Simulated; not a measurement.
# KTbS2, r2SCANh: a self-consistent calculation at fixed positions

Program: an electronic-structure code (development build), plane waves with its own PAW datasets. The cell is a known structure type with other elements put in, then strained and with its atoms displaced. It was generated, and needn't be a real material.

## Input

Lengths are in Å, energies in eV and positions fractional. Keys for the starting density, mixing and convergence are left out.

```yaml
crystal:
  lattice:
    - [3.889841, -0.056738, 0.044054]
    - [-1.994057, 3.616552, -0.00244]
    - [-1.881177, 1.265564, 7.58324]
  atoms:
    - { symbol: K, position: [0.008931, 0.023249, 0.030624], spin: 0.0 }
    - { symbol: Tb, position: [0.527596, 0.518205, 0.478558], spin: 6.0 }
    - { symbol: S, position: [0.222543, 0.732839, 0.727524], spin: 0.0 }
    - { symbol: S, position: [0.751706, 0.248449, 0.32272], spin: 0.0 }
kpoints:
  mp_grid: { grid: [5, 5, 3], shift: [0, 0, 0] }
magnetization:
  spin_polarized: true
scf:
  occupations: { method: fermi_dirac }
hamiltonian:
  pseudopotentials: { kind: paw }
  xc: r2scanh
basis:
  ecutwfc: 500
```

## Result

- Free energy: -13317.3951 eV per cell, -3329.3488 eV per atom (its zero depends on the PAW datasets)
- Energy extrapolated to zero smearing: -13317.3951 eV per cell
- Valence electrons: 40
- k-points at the start of the run: 38
- Spin: collinear
- Total spin moment of the cell: about 6.0 μB

Electrons near each atom are the smooth valence density's integral over a sphere (radii in Å: K 1.40, Tb 1.40, S 1.32). The spheres may overlap, only waves up to 11 Å⁻¹ are summed, and the values aren't ionic charges. The spin moments are the program's own, from other spheres that don't overlap.

| Atom | Electrons | Spin moment, μB |
|---|---|---|
| K 1 | 7.84 | 0.00 |
| Tb 2 | 16.72 | 5.93 |
| S 3 | 5.29 | -0.03 |
| S 4 | 5.59 | -0.02 |

Long-wave Fourier components of the smooth valence density, as its integral over the cell times exp(-iG·r), in electrons:

| h k l | d, Å | Re | Im |
|---|---|---|---|
| 0 0 1 | 7.597 | -12.3 | -3.14 |
| 0 0 2 | 3.799 | 12.5 | 3.23 |
| 0 1 0 | 3.537 | -7.39 | 0.57 |
| 0 1 1 | 3.433 | 11.7 | -0.99 |
| 1 -1 -1 | 3.413 | -5.19 | 4.26 |
| 1 0 0 | 3.354 | -6.06 | 1.94 |
| 1 -1 0 | 3.324 | 11.4 | -0.41 |
| 1 0 -1 | 3.217 | 11.1 | -4.36 |
| 0 1 -1 | 3.020 | 21.5 | -1.48 |
| 1 -1 -2 | 2.939 | 19.2 | 0.14 |
| 1 0 1 | 2.938 | 20.9 | -2.03 |
| 0 1 2 | 2.834 | -3.87 | -4.85 |
| 1 -1 1 | 2.775 | -4.55 | -1.47 |
| 1 0 -2 | 2.683 | -3.25 | 6.79 |

This state isn't known to be the ground state. A hybrid can settle in a wrong state on a partly filled d or f shell, so these values are doubtful.
